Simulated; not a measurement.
# Se2I2Er2, PBE: a self-consistent calculation at fixed positions

Program: an electronic-structure code (development build), plane waves with its own PAW datasets. The cell is a known structure type with other elements put in, then strained and with its atoms displaced. It was generated, and needn't be a real material.

## Input

Lengths are in Å, energies in eV and positions fractional. Keys for the starting density, mixing and convergence are left out.

```yaml
crystal:
  lattice:
    - [4.649847, -0.026348, -0.059357]
    - [-0.026348, 4.65699, -0.082852]
    - [-0.101547, -0.141742, 7.958926]
  atoms:
    - { symbol: Se, position: [0.226328, 0.255094, 0.184713] }
    - { symbol: Se, position: [0.78766, 0.757553, 0.826479] }
    - { symbol: I, position: [0.273707, 0.279287, 0.682838] }
    - { symbol: I, position: [0.76111, 0.763321, 0.319143] }
    - { symbol: Er, position: [0.758853, 0.243625, 0.018376], spin: 3, spin_axis: [1.0, 0.0, 0.0] }
    - { symbol: Er, position: [0.216467, 0.780185, 0.017425], spin: 3, spin_axis: [-0.5, 0.86602, 0.0] }
kpoints:
  mp_grid: { grid: [4, 4, 3], shift: [0.5, 0.5, 0.0] }
magnetization:
  noncollinear: true
  spin_orbit: false
scf:
  occupations: { method: gaussian, width: 0.0181 }
hamiltonian:
  pseudopotentials: { kind: paw }
  xc: pbe
basis:
  ecutwfc: 420
```

## Result

- Free energy: -50143.9288 eV per cell, -8357.3215 eV per atom (its zero depends on the PAW datasets)
- Energy extrapolated to zero smearing: -50143.9288 eV per cell
- Valence electrons: 110
- k-points at the start of the run: 24
- Spin: spinor wavefunctions
- Total spin moment of the cell: about (0.0, 0.0, 0.0) μB

Electrons near each atom are the smooth valence density's integral over a sphere (radii in Å: Se 1.40, I 1.40, Er 1.40). The spheres may overlap, only waves up to 11 Å⁻¹ are summed, and the values aren't ionic charges. The spin moments are the program's own, under a smooth weight round each atom that overlaps its neighbours', so an atom can show some of a neighbour's spin and they needn't add up to the total.

| Atom | Electrons | Spin moment (x, y, z), μB |
|---|---|---|
| Se 1 | 15.35 | 0.01, 0.00, 0.00 |
| Se 2 | 15.23 | -0.01, 0.01, 0.00 |
| I 3 | 15.03 | 0.00, 0.00, 0.00 |
| I 4 | 15.08 | 0.00, 0.00, 0.00 |
| Er 5 | 20.09 | 2.26, -1.30, 0.00 |
| Er 6 | 20.17 | -2.26, 1.31, 0.00 |

Long-wave Fourier components of the smooth valence density, as its integral over the cell times exp(-iG·r), in electrons:

| h k l | d, Å | Re | Im |
|---|---|---|---|
| 0 0 1 | 7.953 | 40.3 | -4.92 |
| 0 1 0 | 4.654 | 3.02 | -0.15 |
| 1 0 0 | 4.649 | 8.90 | 0.22 |
| 0 1 -1 | 4.081 | 5.18 | 2.90 |
| 1 0 -1 | 4.059 | 6.99 | 2.92 |
| 0 0 2 | 3.977 | 0.76 | -6.25 |
| 1 0 1 | 3.969 | 7.07 | -1.20 |
| 0 1 1 | 3.956 | 3.70 | -2.18 |
| 1 -1 0 | 3.309 | 15.4 | -4.08 |
| 1 1 0 | 3.269 | -13.2 | 7.22 |
| 0 1 -2 | 3.078 | 36.9 | -0.88 |
| 1 1 -1 | 3.071 | 33.6 | 1.25 |
| 1 -1 1 | 3.063 | -23.8 | -1.85 |
| 1 0 -2 | 3.061 | 33.9 | -0.05 |

This state isn't known to be the ground state. An open f shell has many self-consistent states, and a run often ends in a higher one.
